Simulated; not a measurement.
# I2Tl2Se4, r2SCAN: a self-consistent calculation at fixed positions

Program: an electronic-structure code (development build), plane waves with its own PAW datasets. The cell is a known structure type with other elements put in, then strained and with its atoms displaced. It was generated, and needn't be a real material.

## Input

Lengths are in Å, energies in eV and positions fractional. Keys for the starting density, mixing and convergence are left out.

```yaml
crystal:
  lattice:
    - [-4.336452, 4.396796, 3.708086]
    - [4.322314, -4.401268, 3.696686]
    - [4.313439, 4.378255, -3.71336]
  atoms:
    - { symbol: I, position: [0.799711, 0.230575, 0.480318] }
    - { symbol: I, position: [0.242518, 0.728907, 0.502094] }
    - { symbol: Tl, position: [0.35868, 0.374783, 0.04898] }
    - { symbol: Tl, position: [0.744395, 0.746751, 0.005984] }
    - { symbol: Se, position: [0.577546, 0.116412, 0.795071] }
    - { symbol: Se, position: [0.143824, 0.312422, 0.438167] }
    - { symbol: Se, position: [0.295811, 0.754068, 0.127665] }
    - { symbol: Se, position: [0.782219, 0.639506, 0.425928] }
kpoints:
  mp_grid: { grid: [3, 3, 3], shift: [0.0, 0.5, 0.0] }
magnetization:
  spin_polarized: false
scf:
  occupations: { method: fermi_dirac }
  lower_state_search: "off"
hamiltonian:
  pseudopotentials: { kind: paw }
  xc: r2scan
basis:
  ecutwfc: 500
```

## Result

- Free energy: -59881.7817 eV per cell, -7485.2227 eV per atom (its zero depends on the PAW datasets)
- Energy extrapolated to zero smearing: -59881.6787 eV per cell
- Valence electrons: 124
- k-points at the start of the run: 14
- Spin: not polarised

Electrons near each atom are the smooth valence density's integral over a sphere (radii in Å: I 1.40, Tl 1.40, Se 1.40). The spheres may overlap, only waves up to 11 Å⁻¹ are summed, and the values aren't ionic charges.

| Atom | Electrons |
|---|---|
| I 1 | 15.09 |
| I 2 | 15.04 |
| Tl 3 | 11.22 |
| Tl 4 | 11.12 |
| Se 5 | 14.93 |
| Se 6 | 15.06 |
| Se 7 | 14.81 |
| Se 8 | 14.87 |

Long-wave Fourier components of the smooth valence density, as its integral over the cell times exp(-iG·r), in electrons:

| h k l | d, Å | Re | Im |
|---|---|---|---|
| 1 -1 0 | 6.171 | -18.0 | 10.2 |
| 0 0 1 | 6.139 | -20.0 | -13.7 |
| 0 1 -1 | 5.662 | -6.35 | -5.14 |
| 1 0 0 | 5.656 | -6.88 | -2.38 |
| 1 0 -1 | 5.632 | -14.4 | 5.61 |
| 0 1 0 | 5.611 | -11.3 | 5.53 |
| 1 -1 1 | 4.388 | 22.9 | -16.4 |
| 1 -1 -1 | 4.318 | 10.5 | 5.68 |
| 1 1 -1 | 3.702 | 10.8 | 20.3 |
| 2 -1 0 | 3.465 | 27.9 | 18.6 |
| 1 -2 1 | 3.463 | 37.2 | 3.24 |
| 0 1 -2 | 3.457 | -36.7 | 8.69 |
| 1 0 1 | 3.449 | -34.8 | -15.9 |
| 2 -1 -1 | 3.442 | -20.3 | -1.22 |

This state isn't known to be the ground state.
